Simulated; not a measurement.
# SrHfO3, PBEsol: a self-consistent calculation at fixed positions

Program: an electronic-structure code (development build), plane waves with its own PAW datasets. The cell matches entry 1521392 of the Crystallography Open Database, at 0.967 times its volume per atom.

## Input

Lengths are in Å, energies in eV and positions fractional. Keys for the starting density, mixing and convergence are left out.

```yaml
crystal:
  lattice:
    - [4.067984, 0.0, 0.0]
    - [0.0, 4.067984, 0.0]
    - [0.0, 0.0, 4.067984]
  atoms:
    - { symbol: Sr, position: [0.0, 0.0, 0.0] }
    - { symbol: Hf, position: [0.5, 0.5, 0.5] }
    - { symbol: O, position: [0.5, 0.5, 0.0] }
    - { symbol: O, position: [0.0, 0.5, 0.5] }
    - { symbol: O, position: [0.5, 0.0, 0.5] }
kpoints:
  mp_grid: { grid: [5, 5, 5], shift: [0.5, 0.5, 0.5] }
magnetization:
  spin_polarized: false
scf:
  occupations: { method: gaussian, width: 0.1084 }
  lower_state_search: "off"
hamiltonian:
  pseudopotentials: { kind: paw }
  xc: pbesol
basis:
  ecutwfc: 420
```

## Result

- Free energy: -20781.9555 eV per cell, -4156.3911 eV per atom (its zero depends on the PAW datasets)
- Energy extrapolated to zero smearing: -20781.9555 eV per cell
- Valence electrons: 54
- k-points at the start of the run: 10
- Spin: not polarised

Electrons near each atom are the smooth valence density's integral over a sphere (radii in Å: Sr 1.40, Hf 1.40, O 0.95). The spheres may overlap, only waves up to 11 Å⁻¹ are summed, and the values aren't ionic charges.

| Atom | Electrons |
|---|---|
| Sr 1 | 7.99 |
| Hf 2 | 24.80 |
| O 3 | 5.76 |
| O 4 | 5.76 |
| O 5 | 5.76 |

Long-wave Fourier components of the smooth valence density, as its integral over the cell times exp(-iG·r), in electrons:

| h k l | d, Å | Re | Im |
|---|---|---|---|
| 0 0 1 | 4.068 | -19.4 | 0.00 |
| 0 1 0 | 4.068 | -19.4 | 0.00 |
| 1 0 0 | 4.068 | -19.4 | 0.00 |
| 0 1 1 | 2.877 | 16.9 | 0.00 |
| 0 1 -1 | 2.877 | 16.9 | 0.00 |
| 1 0 1 | 2.877 | 16.9 | 0.00 |
| 1 0 -1 | 2.877 | 16.9 | 0.00 |
| 1 1 0 | 2.877 | 16.9 | 0.00 |
| 1 -1 0 | 2.877 | 16.9 | 0.00 |
| 1 1 1 | 2.349 | -0.07 | 0.00 |
| 1 1 -1 | 2.349 | -0.07 | 0.00 |
| 1 -1 1 | 2.349 | -0.07 | 0.00 |
| 1 -1 -1 | 2.349 | -0.07 | 0.00 |
| 0 0 2 | 2.034 | 24.2 | 0.00 |

This state isn't known to be the ground state.
